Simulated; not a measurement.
# Cr8O8S16Nd8, PBEsol: a self-consistent calculation at fixed positions

Program: an electronic-structure code (development build), plane waves with its own PAW datasets. The cell is a slab in vacuum. It was generated, and needn't be a real material.

## Input

Lengths are in Å, energies in eV and positions fractional. Keys for the starting density, mixing and convergence are left out.

```yaml
crystal:
  lattice:
    - [3.673213, 0.0, 0.0]
    - [-0.202581, 7.961451, 0.0]
    - [0.0, 0.0, 39.12718821]
  atoms:
    - { symbol: Cr, position: [0.987627, 0.492332, 0.3480476] }
    - { symbol: Cr, position: [0.502558, 0.49965, 0.49263346] }
    - { symbol: Cr, position: [0.999785, 0.497585, 0.63572181] }
    - { symbol: Cr, position: [0.52346, 0.502224, 0.78205877] }
    - { symbol: Cr, position: [0.489323, 0.996848, 0.34967816] }
    - { symbol: Cr, position: [0.984697, 0.992495, 0.49359876] }
    - { symbol: Cr, position: [0.493833, 0.998457, 0.63922314] }
    - { symbol: Cr, position: [0.988148, 0.001182, 0.78275975] }
    - { symbol: O, position: [0.985019, 0.936092, 0.25028186] }
    - { symbol: O, position: [0.505464, 0.946371, 0.39487397] }
    - { symbol: O, position: [0.992579, 0.936436, 0.54032422] }
    - { symbol: O, position: [0.495059, 0.952372, 0.68657814] }
    - { symbol: O, position: [0.471733, 0.064524, 0.30051222] }
    - { symbol: O, position: [0.979477, 0.054631, 0.44524631] }
    - { symbol: O, position: [0.500165, 0.064448, 0.58796943] }
    - { symbol: O, position: [0.016063, 0.051965, 0.7332268] }
    - { symbol: S, position: [0.975581, 0.811366, 0.33413248] }
    - { symbol: S, position: [0.480832, 0.799194, 0.47959344] }
    - { symbol: S, position: [0.010925, 0.802186, 0.62660728] }
    - { symbol: S, position: [0.517596, 0.79202, 0.76820973] }
    - { symbol: S, position: [0.490634, 0.193092, 0.21724025] }
    - { symbol: S, position: [0.014275, 0.215402, 0.36053934] }
    - { symbol: S, position: [0.493767, 0.194745, 0.5056449] }
    - { symbol: S, position: [0.00866, 0.205566, 0.65236674] }
    - { symbol: Nd, position: [0.48442, 0.799843, 0.27167113] }
    - { symbol: Nd, position: [0.989269, 0.781965, 0.41503094] }
    - { symbol: Nd, position: [0.487358, 0.79676, 0.55988558] }
    - { symbol: Nd, position: [0.003319, 0.786871, 0.70511884] }
    - { symbol: Nd, position: [0.98897, 0.214712, 0.280107] }
    - { symbol: Nd, position: [0.482191, 0.204965, 0.4231382] }
    - { symbol: Nd, position: [0.008563, 0.205366, 0.56868936] }
    - { symbol: Nd, position: [0.498675, 0.192032, 0.71546388] }
    - { symbol: S, position: [0.987693, 0.52775, 0.24099678] }
    - { symbol: S, position: [0.470185, 0.530491, 0.38871338] }
    - { symbol: S, position: [0.001028, 0.5304, 0.53123023] }
    - { symbol: S, position: [0.511853, 0.528254, 0.67593306] }
    - { symbol: S, position: [0.482194, 0.470245, 0.3086043] }
    - { symbol: S, position: [0.003138, 0.469074, 0.45396882] }
    - { symbol: S, position: [0.508457, 0.46917, 0.5962026] }
    - { symbol: S, position: [0.004023, 0.466707, 0.74366828] }
kpoints:
  mp_grid: { grid: [5, 3, 1], shift: [0.5, 0.0, 0.0] }
magnetization:
  spin_polarized: false
scf:
  occupations: { method: gaussian, width: 0.237 }
  lower_state_search: "off"
hamiltonian:
  pseudopotentials: { kind: paw }
  xc: pbesol
efield:
  axis: 3
  dipole_correction: true
  amplitude: -0.021
basis:
  ecutwfc: 420
```

## Result

- Free energy: -103348.8905 eV per cell, -2583.7223 eV per atom (its zero depends on the PAW datasets)
- Energy extrapolated to zero smearing: -103346.3505 eV per cell
- Valence electrons: 368
- k-points at the start of the run: 8
- Spin: not polarised

Electrons near each atom are the smooth valence density's integral over a sphere (radii in Å: Cr 1.40, O 0.95, S 1.32, Nd 1.40). The spheres may overlap, only waves up to 11 Å⁻¹ are summed, and the values aren't ionic charges.

| Atom | Electrons |
|---|---|
| Cr 1 | 13.48 |
| Cr 2 | 13.47 |
| Cr 3 | 13.43 |
| Cr 4 | 13.09 |
| Cr 5 | 13.84 |
| Cr 6 | 13.78 |
| Cr 7 | 13.62 |
| Cr 8 | 13.03 |
| O 9 | 5.53 |
| O 10 | 5.71 |
| O 11 | 5.72 |
| O 12 | 5.72 |
| O 13 | 5.65 |
| O 14 | 5.65 |
| O 15 | 5.67 |
| O 16 | 5.69 |
| S 17 | 5.34 |
| S 18 | 5.36 |
| S 19 | 5.35 |
| S 20 | 5.30 |
| S 21 | 4.86 |
| S 22 | 5.39 |
| S 23 | 5.34 |
| S 24 | 5.33 |
| Nd 25 | 11.51 |
| Nd 26 | 11.52 |
| Nd 27 | 11.57 |
| Nd 28 | 11.55 |
| Nd 29 | 11.49 |
| Nd 30 | 11.55 |
| Nd 31 | 11.57 |
| Nd 32 | 11.66 |
| S 33 | 5.01 |
| S 34 | 5.37 |
| S 35 | 5.36 |
| S 36 | 5.34 |
| S 37 | 5.33 |
| S 38 | 5.37 |
| S 39 | 5.35 |
| S 40 | 5.32 |

Long-wave Fourier components of the smooth valence density, as its integral over the cell times exp(-iG·r), in electrons:

| h k l | d, Å | Re | Im |
|---|---|---|---|
| 0 0 1 | 39.127 | -194 | 18.0 |
| 0 0 2 | 19.564 | -46.3 | 9.53 |
| 0 0 3 | 13.042 | 44.7 | -14.9 |
| 0 0 4 | 9.782 | 35.9 | -16.1 |
| 0 1 0 | 7.962 | 40.4 | -0.10 |
| 0 0 5 | 7.825 | -9.58 | 8.58 |
| 0 1 1 | 7.802 | -26.7 | -0.17 |
| 0 1 -1 | 7.802 | -16.1 | -0.63 |
| 0 1 2 | 7.374 | -8.35 | -0.72 |
| 0 1 -2 | 7.374 | -5.48 | 2.33 |
| 0 1 3 | 6.795 | 11.0 | -0.75 |
| 0 1 -3 | 6.795 | 3.37 | -1.84 |
| 0 0 6 | 6.521 | -14.7 | 18.3 |
| 0 1 4 | 6.175 | 9.32 | 4.21 |

This state isn't known to be the ground state.
